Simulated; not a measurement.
# O8Cr4AuLi, a composed functional: a self-consistent calculation at fixed positions

Program: an electronic-structure code (development build), plane waves with its own PAW datasets. The cell is a known structure type with other elements put in, at an estimated volume. It was generated, and needn't be a real material.

## Input

Lengths are in Å, energies in eV and positions fractional. Keys for the starting density, mixing and convergence are left out.

```yaml
crystal:
  lattice:
    - [-5.034951, 0.0, 0.0]
    - [0.0, -5.029626, 0.0]
    - [0.0, 2.514813, 5.440818]
  atoms:
    - { symbol: O, position: [0.747, 0.7532, 0.0] }
    - { symbol: O, position: [0.253, 0.2468, 0.0] }
    - { symbol: O, position: [0.747, 0.2468, 0.0] }
    - { symbol: O, position: [0.253, 0.7532, 0.0] }
    - { symbol: Cr, position: [0.0, 0.14907, 0.29814] }
    - { symbol: Cr, position: [0.0, 0.85093, 0.70186] }
    - { symbol: Cr, position: [0.5, 0.35036, 0.70072] }
    - { symbol: Cr, position: [0.5, 0.64964, 0.29928] }
    - { symbol: Au, position: [0.5, 0.0, 0.0] }
    - { symbol: O, position: [0.7508, 0.0, 0.5] }
    - { symbol: O, position: [0.2492, 0.5, 0.5] }
    - { symbol: O, position: [0.2492, 0.0, 0.5] }
    - { symbol: O, position: [0.7508, 0.5, 0.5] }
    - { symbol: Li, position: [0.0, 0.5, 0.0] }
kpoints:
  mp_grid: { grid: [4, 4, 4], shift: [0.5, 0.0, 0.5] }
magnetization:
  spin_polarized: false
scf:
  occupations: { method: fermi_dirac }
  lower_state_search: "off"
hamiltonian:
  pseudopotentials: { kind: paw }
  xc:
    exchange: { pbe: { weight: 1.0, kappa: 0.684, mu: 0.2653 } }
    correlation: { pbe: { weight: 1.0, beta: 0.0635 } }
basis:
  ecutwfc: 420
```

## Result

- Free energy: -31535.8210 eV per cell, -2252.5586 eV per atom (its zero depends on the PAW datasets)
- Energy extrapolated to zero smearing: -31535.4807 eV per cell
- Valence electrons: 126
- k-points at the start of the run: 12
- Spin: not polarised

Electrons near each atom are the smooth valence density's integral over a sphere (radii in Å: O 0.95, Cr 1.40, Au 1.40, Li 1.40). The spheres may overlap, only waves up to 11 Å⁻¹ are summed, and the values aren't ionic charges.

| Atom | Electrons |
|---|---|
| O 1 | 5.87 |
| O 2 | 5.87 |
| O 3 | 5.87 |
| O 4 | 5.87 |
| Cr 5 | 13.30 |
| Cr 6 | 13.30 |
| Cr 7 | 13.29 |
| Cr 8 | 13.29 |
| Au 9 | 20.18 |
| O 10 | 5.63 |
| O 11 | 5.63 |
| O 12 | 5.63 |
| O 13 | 5.63 |
| Li 14 | 4.93 |

Long-wave Fourier components of the smooth valence density, as its integral over the cell times exp(-iG·r), in electrons:

| h k l | d, Å | Re | Im |
|---|---|---|---|
| 0 0 1 | 5.441 | 3.91 | 0.00 |
| 1 0 0 | 5.035 | -13.5 | 0.00 |
| 0 1 0 | 4.566 | 13.1 | 0.00 |
| 0 1 -1 | 4.566 | 13.1 | 0.00 |
| 1 0 1 | 3.695 | -11.6 | 0.00 |
| 1 0 -1 | 3.695 | -11.6 | 0.00 |
| 1 1 0 | 3.382 | 8.82 | 0.00 |
| 1 1 -1 | 3.382 | 8.82 | 0.00 |
| 1 -1 0 | 3.382 | 8.82 | 0.00 |
| 1 -1 1 | 3.382 | 8.82 | 0.00 |
| 0 1 1 | 2.942 | 9.73 | 0.00 |
| 0 1 -2 | 2.942 | 9.73 | 0.00 |
| 0 0 2 | 2.720 | 17.2 | 0.00 |
| 1 1 1 | 2.540 | -42.8 | 0.00 |

This state isn't known to be the ground state.
